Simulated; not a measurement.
# F12Ta2Mn, a composed functional: a self-consistent calculation at fixed positions

Program: an electronic-structure code (development build), plane waves with its own PAW datasets. The cell is a known structure type with other elements put in, at an estimated volume. It was generated, and needn't be a real material.

## Input

Lengths are in Å, energies in eV and positions fractional. Keys for the starting density, mixing and convergence are left out.

```yaml
crystal:
  lattice:
    - [4.92258, 0.0, 0.0]
    - [2.217642, 4.773129, 0.0]
    - [0.157385, 2.162567, 8.144511]
  atoms:
    - { symbol: F, position: [0.323, 0.245, 0.223] }
    - { symbol: F, position: [0.677, 0.755, 0.777] }
    - { symbol: F, position: [0.134, 0.789, 0.286] }
    - { symbol: F, position: [0.866, 0.211, 0.714] }
    - { symbol: F, position: [0.682, 0.764, 0.126] }
    - { symbol: F, position: [0.318, 0.236, 0.874] }
    - { symbol: F, position: [0.771, 0.237, 0.37] }
    - { symbol: F, position: [0.229, 0.763, 0.63] }
    - { symbol: Ta, position: [0.7261, 0.01872, 0.22639] }
    - { symbol: Ta, position: [0.2739, 0.98128, 0.77361] }
    - { symbol: F, position: [0.684, 0.773, 0.427] }
    - { symbol: F, position: [0.316, 0.227, 0.573] }
    - { symbol: F, position: [0.8, 0.25, 0.048] }
    - { symbol: F, position: [0.2, 0.75, 0.952] }
    - { symbol: Mn, position: [0.5, 0.5, 0.5] }
kpoints:
  mp_grid: { grid: [4, 4, 3], shift: [0.0, 0.0, 0.5] }
magnetization:
  spin_polarized: false
scf:
  occupations: { method: cold, width: 0.2427 }
  lower_state_search: "off"
hamiltonian:
  pseudopotentials: { kind: paw }
  xc:
    exchange: { pbe: { weight: 1.0, kappa: 0.864, mu: 0.1383 } }
    correlation: lda
basis:
  ecutwfc: 420
```

## Result

- Free energy: -33425.0476 eV per cell, -2228.3365 eV per atom (its zero depends on the PAW datasets)
- Energy extrapolated to zero smearing: -33425.0299 eV per cell
- Valence electrons: 125
- k-points at the start of the run: 26
- Spin: not polarised

Electrons near each atom are the smooth valence density's integral over a sphere (radii in Å: F 0.96, Ta 1.40, Mn 1.40). The spheres may overlap, only waves up to 11 Å⁻¹ are summed, and the values aren't ionic charges.

| Atom | Electrons |
|---|---|
| F 1 | 6.78 |
| F 2 | 6.78 |
| F 3 | 6.79 |
| F 4 | 6.79 |
| F 5 | 6.78 |
| F 6 | 6.78 |
| F 7 | 6.79 |
| F 8 | 6.79 |
| Ta 9 | 12.69 |
| Ta 10 | 12.69 |
| F 11 | 6.81 |
| F 12 | 6.81 |
| F 13 | 6.77 |
| F 14 | 6.77 |
| Mn 15 | 14.45 |

Long-wave Fourier components of the smooth valence density, as its integral over the cell times exp(-iG·r), in electrons:

| h k l | d, Å | Re | Im |
|---|---|---|---|
| 0 0 1 | 8.145 | -10.2 | 0.00 |
| 0 1 0 | 4.613 | 12.9 | 0.00 |
| 0 1 1 | 4.545 | 11.6 | 0.00 |
| 1 0 0 | 4.444 | -16.8 | 0.00 |
| 1 1 0 | 4.237 | 11.6 | 0.00 |
| 0 0 2 | 4.072 | -10.0 | 0.00 |
| 1 0 -1 | 4.065 | -9.58 | 0.00 |
| 1 1 1 | 4.006 | 9.90 | 0.00 |
| 1 0 1 | 3.756 | 32.4 | 0.00 |
| 0 1 -1 | 3.634 | 12.3 | 0.00 |
| 1 1 -1 | 3.552 | -29.6 | 0.00 |
| 0 1 2 | 3.536 | -29.2 | 0.00 |
| 1 1 2 | 3.177 | 13.9 | 0.00 |
| 1 0 -2 | 3.154 | -11.8 | 0.00 |

This state isn't known to be the ground state.
